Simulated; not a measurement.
# Ca2Sb2Cu2, a composed functional: a self-consistent calculation at fixed positions

Program: an electronic-structure code (development build), plane waves with its own PAW datasets. The cell matches entry 1540131 of the Crystallography Open Database, at 0.978 times its volume per atom.

## Input

Lengths are in Å, energies in eV and positions fractional. Keys for the starting density, mixing and convergence are left out.

```yaml
crystal:
  lattice:
    - [4.417554, 0.0, 0.0]
    - [-2.208777, 3.825715, 0.0]
    - [0.0, 0.0, 8.08479]
  atoms:
    - { symbol: Ca, position: [0.0, 0.0, 0.0] }
    - { symbol: Ca, position: [0.0, 0.0, 0.5] }
    - { symbol: Sb, position: [0.3333, 0.6667, 0.75] }
    - { symbol: Sb, position: [0.6666, 0.3333, 0.25] }
    - { symbol: Cu, position: [0.3333, 0.6667, 0.25] }
    - { symbol: Cu, position: [0.6666, 0.3333, 0.75] }
kpoints:
  mp_grid: { grid: [5, 5, 3], shift: [0.0, 0.0, 0.5] }
magnetization:
  spin_polarized: false
scf:
  occupations: { method: fermi_dirac }
  lower_state_search: "off"
hamiltonian:
  pseudopotentials: { kind: paw }
  xc: { exchange: slater, correlation: lda }
basis:
  ecutwfc: 420
```

## Result

- Free energy: -29332.4817 eV per cell, -4888.7469 eV per atom (its zero depends on the PAW datasets)
- Energy extrapolated to zero smearing: -29332.4641 eV per cell
- Valence electrons: 88
- k-points at the start of the run: 18
- Spin: not polarised

Electrons near each atom are the smooth valence density's integral over a sphere (radii in Å: Ca 1.40, Sb 1.40, Cu 1.40). The spheres may overlap, only waves up to 11 Å⁻¹ are summed, and the values aren't ionic charges.

| Atom | Electrons |
|---|---|
| Ca 1 | 8.47 |
| Ca 2 | 8.47 |
| Sb 3 | 13.37 |
| Sb 4 | 13.37 |
| Cu 5 | 18.63 |
| Cu 6 | 18.63 |

Long-wave Fourier components of the smooth valence density, as its integral over the cell times exp(-iG·r), in electrons:

| h k l | d, Å | Re | Im |
|---|---|---|---|
| 0 0 2 | 4.042 | -40.6 | 0.00 |
| 0 1 0 | 3.826 | -13.3 | 0.00 |
| 1 0 0 | 3.826 | -13.3 | -0.01 |
| 1 -1 0 | 3.826 | -13.3 | -0.01 |
| 0 1 1 | 3.458 | 9.51 | 0.00 |
| 0 1 -1 | 3.458 | -9.51 | 0.00 |
| 1 0 1 | 3.458 | -9.51 | 0.00 |
| 1 0 -1 | 3.458 | 9.51 | 0.00 |
| 1 -1 1 | 3.458 | 9.51 | 0.00 |
| 1 -1 -1 | 3.458 | -9.51 | 0.00 |
| 0 1 2 | 2.779 | 32.8 | 0.00 |
| 0 1 -2 | 2.779 | 32.8 | 0.00 |
| 1 0 2 | 2.779 | 32.8 | 0.01 |
| 1 0 -2 | 2.779 | 32.8 | 0.01 |

This state isn't known to be the ground state.
